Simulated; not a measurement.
# Ti2S6Ba2, PBE: a self-consistent calculation at fixed positions

Program: an electronic-structure code (development build), plane waves with its own PAW datasets. The cell is strained, with displaced atoms. It was generated, and needn't be a real material.

## Input

Lengths are in Å, energies in eV and positions fractional. Keys for the starting density, mixing and convergence are left out.

```yaml
crystal:
  lattice:
    - [7.068542, 0.035882, 0.159434]
    - [-3.503196, 5.896415, -0.044256]
    - [0.136826, 0.035141, 5.856592]
  atoms:
    - { symbol: Ti, position: [0.987403, 0.993447, 0.008483] }
    - { symbol: Ti, position: [0.989383, 0.997277, 0.502832] }
    - { symbol: S, position: [0.158853, 0.326648, 0.255775] }
    - { symbol: S, position: [0.838524, 0.160565, 0.748476] }
    - { symbol: S, position: [0.657567, 0.829727, 0.249261] }
    - { symbol: S, position: [0.83429, 0.676649, 0.755882] }
    - { symbol: S, position: [0.156004, 0.824161, 0.243851] }
    - { symbol: S, position: [0.325896, 0.16702, 0.769568] }
    - { symbol: Ba, position: [0.33653, 0.668364, 0.744227] }
    - { symbol: Ba, position: [0.649464, 0.324503, 0.253054] }
kpoints:
  mp_grid: { grid: [3, 3, 3], shift: [0.0, 0.5, 0.0] }
magnetization:
  spin_polarized: false
scf:
  occupations: { method: fermi_dirac, width: 0.1062 }
  lower_state_search: "off"
hamiltonian:
  pseudopotentials: { kind: paw }
  xc: pbe
basis:
  ecutwfc: 420
```

## Result

- Free energy: -22327.3115 eV per cell, -2232.7311 eV per atom (its zero depends on the PAW datasets)
- Energy extrapolated to zero smearing: -22327.2545 eV per cell
- Valence electrons: 80
- k-points at the start of the run: 14
- Spin: not polarised

Electrons near each atom are the smooth valence density's integral over a sphere (radii in Å: Ti 1.40, S 1.32, Ba 1.40). The spheres may overlap, only waves up to 11 Å⁻¹ are summed, and the values aren't ionic charges.

| Atom | Electrons |
|---|---|
| Ti 1 | 11.06 |
| Ti 2 | 11.02 |
| S 3 | 5.34 |
| S 4 | 5.37 |
| S 5 | 5.33 |
| S 6 | 5.37 |
| S 7 | 5.30 |
| S 8 | 5.30 |
| Ba 9 | 7.28 |
| Ba 10 | 7.28 |

Long-wave Fourier components of the smooth valence density, as the integral over the cell of the density times exp(-iG·r), in electrons:

| h k l | d, Å | Re | Im |
|---|---|---|---|
| 1 0 0 | 6.090 | 18.1 | 1.05 |
| 1 -1 0 | 6.037 | 19.3 | 1.25 |
| 0 1 0 | 5.914 | 18.9 | 0.78 |
| 0 0 1 | 5.852 | 0.37 | -0.39 |
| 1 0 1 | 4.319 | 2.39 | 0.04 |
| 1 -1 1 | 4.274 | -2.56 | -0.83 |
| 0 1 1 | 4.184 | -2.23 | 0.10 |
| 0 1 -1 | 4.136 | 3.05 | 0.22 |
| 1 -1 -1 | 4.134 | 3.17 | -1.21 |
| 1 0 -1 | 4.127 | -2.31 | -0.31 |
| 2 -1 0 | 3.531 | 18.0 | 2.30 |
| 1 1 0 | 3.457 | 17.7 | 2.15 |
| 1 -2 0 | 3.428 | 17.7 | 0.68 |
| 2 -1 1 | 3.087 | -0.42 | -0.23 |

This state isn't known to be the ground state.
